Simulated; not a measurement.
# NdSi2, a composed functional: a self-consistent calculation at fixed positions

Program: an electronic-structure code (development build), plane waves with its own PAW datasets. The cell is a known structure type with other elements put in, at an estimated volume. It was generated, and needn't be a real material.

## Input

Lengths are in Å, energies in eV and positions fractional. Keys for the starting density, mixing and convergence are left out.

```yaml
crystal:
  lattice:
    - [1.963799, 3.4014, 0.0]
    - [-1.963799, 3.4014, 0.0]
    - [0.0, 0.0, 4.388936]
  atoms:
    - { symbol: Nd, position: [0.0, 0.0, 0.0] }
    - { symbol: Si, position: [0.3333, 0.3334, 0.5] }
    - { symbol: Si, position: [0.6666, 0.6667, 0.5] }
kpoints:
  mp_grid: { grid: [5, 5, 4], shift: [0.0, 0.0, 0.0] }
magnetization:
  spin_polarized: false
scf:
  occupations: { method: fermi_dirac }
  lower_state_search: "off"
hamiltonian:
  pseudopotentials: { kind: paw }
  xc: { exchange: pbe, correlation: none }
basis:
  ecutwfc: 420
```

## Result

- Free energy: -8480.6003 eV per cell, -2826.8668 eV per atom (its zero depends on the PAW datasets)
- Energy extrapolated to zero smearing: -8480.3491 eV per cell
- Valence electrons: 22
- k-points at the start of the run: 27
- Spin: not polarised

Electrons near each atom are the smooth valence density's integral over a sphere (radii in Å: Nd 1.40, Si 1.40). The spheres may overlap, only waves up to 11 Å⁻¹ are summed, and the values aren't ionic charges.

| Atom | Electrons |
|---|---|
| Nd 1 | 11.59 |
| Si 2 | 3.79 |
| Si 3 | 3.79 |

Long-wave Fourier components of the smooth valence density, as the integral over the cell of the density times exp(-iG·r), in electrons:

| h k l | d, Å | Re | Im |
|---|---|---|---|
| 0 0 1 | 4.389 | 4.98 | 0.00 |
| 1 1 0 | 3.401 | 6.01 | 0.00 |
| 0 1 0 | 3.401 | 6.01 | 0.00 |
| 1 0 0 | 3.401 | 6.01 | 0.00 |
| 1 1 1 | 2.688 | 6.36 | 0.00 |
| 1 1 -1 | 2.688 | 6.36 | 0.00 |
| 0 1 1 | 2.688 | 6.36 | 0.00 |
| 0 1 -1 | 2.688 | 6.36 | 0.00 |
| 1 0 1 | 2.688 | 6.36 | 0.00 |
| 1 0 -1 | 2.688 | 6.36 | 0.00 |
| 0 0 2 | 2.195 | 4.26 | 0.00 |
| 1 2 0 | 1.964 | 3.00 | 0.00 |
| 2 1 0 | 1.964 | 3.00 | 0.00 |
| 1 -1 0 | 1.964 | 3.00 | 0.00 |

This state isn't known to be the ground state. Spin polarisation was switched off, and a magnetic state may lie much lower.
